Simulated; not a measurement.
# PdK2Cl6, PBE: a self-consistent calculation at fixed positions

Program: an electronic-structure code (development build), plane waves with its own PAW datasets. The cell matches entry 1010888 of the Crystallography Open Database, at 0.970 times its volume per atom.

## Input

Lengths are in Å, energies in eV and positions fractional. Keys for the starting density, mixing and convergence are left out.

```yaml
crystal:
  lattice:
    - [0.0, 4.82140993, 4.82140993]
    - [4.82140993, 0.0, 4.82140993]
    - [4.82140993, 4.82140993, 0.0]
  atoms:
    - { symbol: Pd, position: [0.0, 0.0, 0.0], spin: 1.0 }
    - { symbol: K, position: [0.25, 0.25, 0.25] }
    - { symbol: K, position: [0.75, 0.75, 0.75] }
    - { symbol: Cl, position: [0.77, 0.23, 0.23] }
    - { symbol: Cl, position: [0.23, 0.77, 0.23] }
    - { symbol: Cl, position: [0.23, 0.77, 0.77] }
    - { symbol: Cl, position: [0.77, 0.23, 0.77] }
    - { symbol: Cl, position: [0.23, 0.23, 0.77] }
    - { symbol: Cl, position: [0.77, 0.77, 0.23] }
kpoints:
  mp_grid: { grid: [3, 3, 3], shift: [0.0, 0.0, 0.0] }
magnetization:
  spin_polarized: true
scf:
  occupations: { method: fermi_dirac }
hamiltonian:
  pseudopotentials: { kind: paw }
  xc: pbe
basis:
  ecutwfc: 420
```

## Result

- Free energy: -16535.1920 eV per cell, -1837.2436 eV per atom (its zero depends on the PAW datasets)
- Energy extrapolated to zero smearing: -16535.1919 eV per cell
- Valence electrons: 78
- k-points at the start of the run: 4
- Spin: collinear, with every site's spin moment under 0.01 μB

Electrons near each atom are the smooth valence density's integral over a sphere (radii in Å: Pd 1.40, K 1.40, Cl 1.28). The spheres may overlap, only waves up to 11 Å⁻¹ are summed, and the values aren't ionic charges.

| Atom | Electrons |
|---|---|
| Pd 1 | 18.04 |
| K 2 | 7.80 |
| K 3 | 7.80 |
| Cl 4 | 6.29 |
| Cl 5 | 6.29 |
| Cl 6 | 6.29 |
| Cl 7 | 6.29 |
| Cl 8 | 6.29 |
| Cl 9 | 6.29 |

Long-wave Fourier components of the smooth valence density, as its integral over the cell times exp(-iG·r), in electrons:

| h k l | d, Å | Re | Im |
|---|---|---|---|
| 0 0 1 | 5.567 | 19.8 | 0.00 |
| 0 1 0 | 5.567 | 19.8 | 0.00 |
| 1 0 0 | 5.567 | 19.8 | 0.00 |
| 1 1 1 | 5.567 | 19.8 | 0.00 |
| 0 1 1 | 4.821 | 12.1 | 0.00 |
| 1 0 1 | 4.821 | 12.1 | 0.00 |
| 1 1 0 | 4.821 | 12.1 | 0.00 |
| 0 1 -1 | 3.409 | 15.8 | 0.00 |
| 1 0 -1 | 3.409 | 15.8 | 0.00 |
| 1 1 2 | 3.409 | 15.8 | 0.00 |
| 1 2 1 | 3.409 | 15.8 | 0.00 |
| 1 -1 0 | 3.409 | 15.8 | 0.00 |
| 2 1 1 | 3.409 | 15.8 | 0.00 |
| 0 1 2 | 2.907 | 10.4 | 0.00 |

This state isn't known to be the ground state.
